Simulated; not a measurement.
# K2CaC2O6, PBE: a self-consistent calculation at fixed positions

Program: an electronic-structure code (development build), plane waves with its own PAW datasets. The cell is strained, with displaced atoms. It was generated, and needn't be a real material.

## Input

Lengths are in Å, energies in eV and positions fractional. Keys for the starting density, mixing and convergence are left out.

```yaml
crystal:
  lattice:
    - [2.461858, 4.425134, -0.105999]
    - [-2.764825, 4.600052, -0.042553]
    - [0.029648, -3.104832, 5.93642]
  atoms:
    - { symbol: K, position: [0.201493, 0.206216, 0.619945] }
    - { symbol: K, position: [0.793268, 0.785468, 0.367759] }
    - { symbol: Ca, position: [0.998799, 0.004763, 0.999783] }
    - { symbol: C, position: [0.591136, 0.588683, 0.763918] }
    - { symbol: C, position: [0.408658, 0.412471, 0.234778] }
    - { symbol: O, position: [0.726731, 0.305024, 0.763281] }
    - { symbol: O, position: [0.72334, 0.724038, 0.765525] }
    - { symbol: O, position: [0.310466, 0.723719, 0.758535] }
    - { symbol: O, position: [0.277088, 0.676554, 0.229657] }
    - { symbol: O, position: [0.687111, 0.272256, 0.240155] }
    - { symbol: O, position: [0.271555, 0.279834, 0.233801] }
kpoints:
  mp_grid: { grid: [4, 4, 3], shift: [0.0, 0.5, 0.0] }
magnetization:
  spin_polarized: false
scf:
  occupations: { method: fermi_dirac }
  lower_state_search: "off"
hamiltonian:
  pseudopotentials: { kind: paw }
  xc: pbe
basis:
  ecutwfc: 420
```

## Result

- Free energy: -8804.7632 eV per cell, -800.4330 eV per atom (its zero depends on the PAW datasets)
- Energy extrapolated to zero smearing: -8804.7632 eV per cell
- Valence electrons: 72
- k-points at the start of the run: 24
- Spin: not polarised

Electrons near each atom are the smooth valence density's integral over a sphere (radii in Å: K 1.40, Ca 1.40, C 1.06, O 0.95). The spheres may overlap, only waves up to 11 Å⁻¹ are summed, and the values aren't ionic charges.

| Atom | Electrons |
|---|---|
| K 1 | 7.90 |
| K 2 | 7.90 |
| Ca 3 | 8.74 |
| C 4 | 6.49 |
| C 5 | 6.82 |
| O 6 | 5.95 |
| O 7 | 6.13 |
| O 8 | 6.10 |
| O 9 | 6.07 |
| O 10 | 6.12 |
| O 11 | 6.13 |

Long-wave Fourier components of the smooth valence density, as its integral over the cell times exp(-iG·r), in electrons:

| h k l | d, Å | Re | Im |
|---|---|---|---|
| 0 0 1 | 5.883 | 1.31 | -0.36 |
| 0 1 0 | 4.505 | -1.83 | -0.40 |
| 1 1 -1 | 4.399 | -2.06 | -0.22 |
| 1 0 0 | 4.220 | -0.87 | 0.07 |
| 0 1 -1 | 4.106 | 8.69 | -0.51 |
| 1 0 -1 | 3.990 | 8.49 | 0.04 |
| 1 1 0 | 3.957 | 8.71 | 0.02 |
| 0 1 1 | 3.210 | -1.67 | 0.80 |
| 1 1 -2 | 3.207 | -1.54 | -0.45 |
| 1 0 1 | 3.053 | -1.74 | 0.15 |
| 0 0 2 | 2.942 | -25.0 | -0.53 |
| 0 1 -2 | 2.805 | 25.1 | -0.70 |
| 1 0 -2 | 2.803 | 26.3 | -0.68 |
| 1 1 1 | 2.733 | 24.8 | 0.88 |

This state isn't known to be the ground state.
